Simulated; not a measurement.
# Bi2O9PbNb2, LDA: a self-consistent calculation at fixed positions

Program: an electronic-structure code (development build), plane waves with its own PAW datasets. The cell is a slab in vacuum. It was generated, and needn't be a real material.

## Input

Lengths are in Å, energies in eV and positions fractional. Keys for the starting density, mixing and convergence are left out.

```yaml
crystal:
  lattice:
    - [13.137718, 0.0, 0.0]
    - [-0.631022, -3.852459, 0.0]
    - [0.0, 0.0, 20.6433174]
  atoms:
    - { symbol: Bi, position: [0.427835, 0.246981, 0.48192918] }
    - { symbol: Bi, position: [0.633795, 0.845869, 0.56912079] }
    - { symbol: O, position: [0.533445, 0.314472, 0.58806794] }
    - { symbol: O, position: [0.017577, 0.511783, 0.43548248] }
    - { symbol: Pb, position: [0.007226, 0.001539, 0.53077437] }
    - { symbol: O, position: [0.182906, 0.100726, 0.41787183] }
    - { symbol: O, position: [0.859379, 0.409717, 0.54785984] }
    - { symbol: Nb, position: [0.845347, 0.464803, 0.45613468] }
    - { symbol: Nb, position: [0.15578, 0.582183, 0.41175553] }
    - { symbol: O, position: [0.653159, 0.323362, 0.46917084] }
    - { symbol: O, position: [0.385694, 0.720858, 0.58824448] }
    - { symbol: O, position: [0.81641, 0.916099, 0.45844739] }
    - { symbol: O, position: [0.206956, 0.612716, 0.52265195] }
    - { symbol: O, position: [0.52113, 0.817872, 0.48716612] }
kpoints:
  mp_grid: { grid: [2, 5, 1], shift: [0.5, 0.5, 0.0] }
magnetization:
  spin_polarized: false
scf:
  occupations: { method: fermi_dirac }
  lower_state_search: "off"
hamiltonian:
  pseudopotentials: { kind: paw }
  xc: lda
efield:
  axis: 3
  dipole_correction: true
basis:
  ecutwfc: 420
```

## Result

- Free energy: -49640.7069 eV per cell, -3545.7648 eV per atom (its zero depends on the PAW datasets)
- Energy extrapolated to zero smearing: -49640.4964 eV per cell
- Valence electrons: 124
- k-points at the start of the run: 5
- Spin: not polarised

Electrons near each atom are the smooth valence density's integral over a sphere (radii in Å: Bi 1.40, O 0.95, Pb 1.40, Nb 1.40). The spheres may overlap, only waves up to 11 Å⁻¹ are summed, and the values aren't ionic charges.

| Atom | Electrons |
|---|---|
| Bi 1 | 12.50 |
| Bi 2 | 12.55 |
| O 3 | 5.41 |
| O 4 | 5.66 |
| Pb 5 | 11.74 |
| O 6 | 5.66 |
| O 7 | 5.53 |
| Nb 8 | 11.65 |
| Nb 9 | 11.66 |
| O 10 | 5.33 |
| O 11 | 5.15 |
| O 12 | 5.68 |
| O 13 | 5.26 |
| O 14 | 5.52 |

Long-wave Fourier components of the smooth valence density, as its integral over the cell times exp(-iG·r), in electrons:

| h k l | d, Å | Re | Im |
|---|---|---|---|
| 0 0 1 | 20.643 | -115 | -2.44 |
| 1 0 0 | 12.965 | 1.08 | 4.83 |
| 1 0 1 | 10.979 | -8.10 | -18.3 |
| 1 0 -1 | 10.979 | 5.92 | 6.76 |
| 0 0 2 | 10.322 | 89.7 | 4.44 |
| 1 0 2 | 8.075 | 12.1 | 28.2 |
| 1 0 -2 | 8.075 | -10.0 | -12.4 |
| 0 0 3 | 6.881 | -56.5 | -5.85 |
| 2 0 0 | 6.482 | 11.3 | -5.97 |
| 2 0 1 | 6.185 | -13.1 | 10.4 |
| 2 0 -1 | 6.185 | -9.20 | -2.76 |
| 1 0 3 | 6.078 | -11.2 | -30.2 |
| 1 0 -3 | 6.078 | 9.86 | 10.9 |
| 2 0 2 | 5.490 | 12.9 | -9.24 |

This state isn't known to be the ground state.
